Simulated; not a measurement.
# LiCs2F6Ga, a composed functional: a self-consistent calculation at fixed positions

Program: an electronic-structure code (development build), plane waves with its own PAW datasets. The cell is strained, with displaced atoms. It was generated, and needn't be a real material.

## Input

Lengths are in Å, energies in eV and positions fractional. Keys for the starting density, mixing and convergence are left out.

```yaml
crystal:
  lattice:
    - [3.228965, 5.424416, 0.052312]
    - [-3.259993, 5.44233, -0.004686]
    - [0.04639, 0.022379, 5.14992]
  atoms:
    - { symbol: Li, position: [0.988715, 0.991532, 0.530548] }
    - { symbol: Cs, position: [0.311574, 0.377708, 0.25577] }
    - { symbol: Cs, position: [0.734426, 0.612868, 0.776914] }
    - { symbol: F, position: [0.151059, 0.091893, 0.761095] }
    - { symbol: F, position: [0.721162, 0.13989, 0.733766] }
    - { symbol: F, position: [0.123271, 0.695585, 0.748442] }
    - { symbol: F, position: [0.279975, 0.87948, 0.268762] }
    - { symbol: F, position: [0.871297, 0.870211, 0.209489] }
    - { symbol: F, position: [0.853934, 0.248101, 0.250975] }
    - { symbol: Ga, position: [0.960333, 0.000449, 0.985707] }
kpoints:
  mp_grid: { grid: [2, 2, 3], shift: [0, 0, 0] }
magnetization:
  spin_polarized: false
scf:
  occupations: { method: gaussian, width: 0.1093 }
hamiltonian:
  pseudopotentials: { kind: paw }
  xc:
    exchange: pbe
    correlation: pbe
    exx: { coeff: 0.21, omega: 0.326 }
basis:
  ecutwfc: 420
```

## Result

The hybrid ran on the mesh above. Its free energy and density were then corrected to a 3×3×4 mesh, by adding the change that a PBE run showed between the two meshes.

- Free energy: -20196.8991 eV per cell, -2019.6899 eV per atom (its zero depends on the PAW datasets)
- Valence electrons: 76
- k-points at the start of the run: 8
- Spin: not polarised

Electrons near each atom are the smooth valence density's integral over a sphere (radii in Å: Li 1.40, Cs 1.40, F 0.96, Ga 1.40). The spheres may overlap, only waves up to 11 Å⁻¹ are summed, and the values aren't ionic charges.

| Atom | Electrons |
|---|---|
| Li 1 | 4.07 |
| Cs 2 | 6.70 |
| Cs 3 | 6.71 |
| F 4 | 6.74 |
| F 5 | 6.77 |
| F 6 | 6.73 |
| F 7 | 6.70 |
| F 8 | 6.86 |
| F 9 | 6.75 |
| Ga 10 | 13.42 |

Long-wave Fourier components of the smooth valence density, as its integral over the cell times exp(-iG·r), in electrons:

| h k l | d, Å | Re | Im |
|---|---|---|---|
| 0 1 0 | 5.585 | 21.4 | 0.15 |
| 1 0 0 | 5.557 | 25.0 | 3.20 |
| 1 1 0 | 5.433 | 23.2 | 5.04 |
| 0 0 1 | 5.149 | 9.87 | 1.48 |
| 1 0 1 | 3.815 | 6.68 | 6.81 |
| 0 1 -1 | 3.806 | 9.11 | 1.80 |
| 0 1 1 | 3.765 | 6.57 | 0.81 |
| 1 1 1 | 3.754 | 6.35 | 1.86 |
| 1 0 -1 | 3.740 | 11.1 | 1.32 |
| 1 1 -1 | 3.721 | 6.03 | 3.35 |
| 1 -1 0 | 3.244 | 8.20 | -0.33 |
| 1 2 0 | 3.170 | 12.0 | -4.77 |
| 2 1 0 | 3.155 | 7.86 | 7.55 |
| 0 2 0 | 2.792 | 2.54 | -2.78 |

This state isn't known to be the ground state.
